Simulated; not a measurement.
# Y4Te4, a composed functional: a self-consistent calculation at fixed positions

Program: an electronic-structure code (development build), plane waves with its own PAW datasets. The cell is strained, with displaced atoms. It was generated, and needn't be a real material.

## Input

Lengths are in Å, energies in eV and positions fractional. Keys for the starting density, mixing and convergence are left out.

```yaml
crystal:
  lattice:
    - [-6.125974, 0.040549, -0.006946]
    - [0.006946, 0.107491, 6.179747]
    - [3.018965, 6.133559, -2.97891]
  atoms:
    - { symbol: "Y", position: [0.005324, 0.980949, 0.980675] }
    - { symbol: "Y", position: [0.533045, 0.545381, 0.015324] }
    - { symbol: "Y", position: [0.776056, 0.288108, 0.499727] }
    - { symbol: "Y", position: [0.270459, 0.772971, 0.507345] }
    - { symbol: Te, position: [0.788011, 0.731158, 0.476562] }
    - { symbol: Te, position: [0.294408, 0.195617, 0.505633] }
    - { symbol: Te, position: [0.956747, 0.499796, 0.960636] }
    - { symbol: Te, position: [0.469964, 0.984571, 0.978819] }
kpoints:
  mp_grid: { grid: [3, 3, 3], shift: [0.5, 0.5, 0.5] }
magnetization:
  spin_polarized: false
scf:
  occupations: { method: fermi_dirac }
  lower_state_search: "off"
hamiltonian:
  pseudopotentials: { kind: paw }
  xc: { exchange: { b88: 0.82, slater: 0.18 }, correlation: pbe }
basis:
  ecutwfc: 420
```

## Result

- Free energy: -43179.9143 eV per cell, -5397.4893 eV per atom (its zero depends on the PAW datasets)
- Energy extrapolated to zero smearing: -43179.8443 eV per cell
- Valence electrons: 108
- k-points at the start of the run: 14
- Spin: not polarised

Electrons near each atom are the smooth valence density's integral over a sphere (radii in Å: Y 1.40, Te 1.40). The spheres may overlap, only waves up to 11 Å⁻¹ are summed, and the values aren't ionic charges.

| Atom | Electrons |
|---|---|
| Y 1 | 8.89 |
| Y 2 | 8.97 |
| Y 3 | 8.93 |
| Y 4 | 9.02 |
| Te 5 | 14.34 |
| Te 6 | 14.32 |
| Te 7 | 14.32 |
| Te 8 | 14.32 |

Long-wave Fourier components of the smooth valence density, as its integral over the cell times exp(-iG·r), in electrons:

| h k l | d, Å | Re | Im |
|---|---|---|---|
| 0 0 1 | 6.204 | -0.48 | 4.33 |
| 0 1 0 | 5.608 | 2.36 | 5.59 |
| 1 0 0 | 5.522 | -0.31 | 2.64 |
| 1 0 -1 | 5.464 | -2.54 | -0.08 |
| 0 1 -1 | 5.455 | -3.59 | 3.21 |
| 1 -1 0 | 4.355 | -2.65 | -17.0 |
| 1 1 -1 | 4.344 | -0.14 | -2.75 |
| 1 1 0 | 3.616 | -18.9 | -12.2 |
| 1 -1 -1 | 3.590 | -15.4 | 11.8 |
| 1 -1 1 | 3.540 | -14.0 | 1.06 |
| 1 1 -2 | 3.503 | -17.8 | -1.32 |
| 0 1 1 | 3.493 | 0.15 | 3.47 |
| 1 0 1 | 3.449 | 1.76 | 3.84 |
| 1 0 -2 | 3.407 | 3.48 | -4.42 |

This state isn't known to be the ground state.
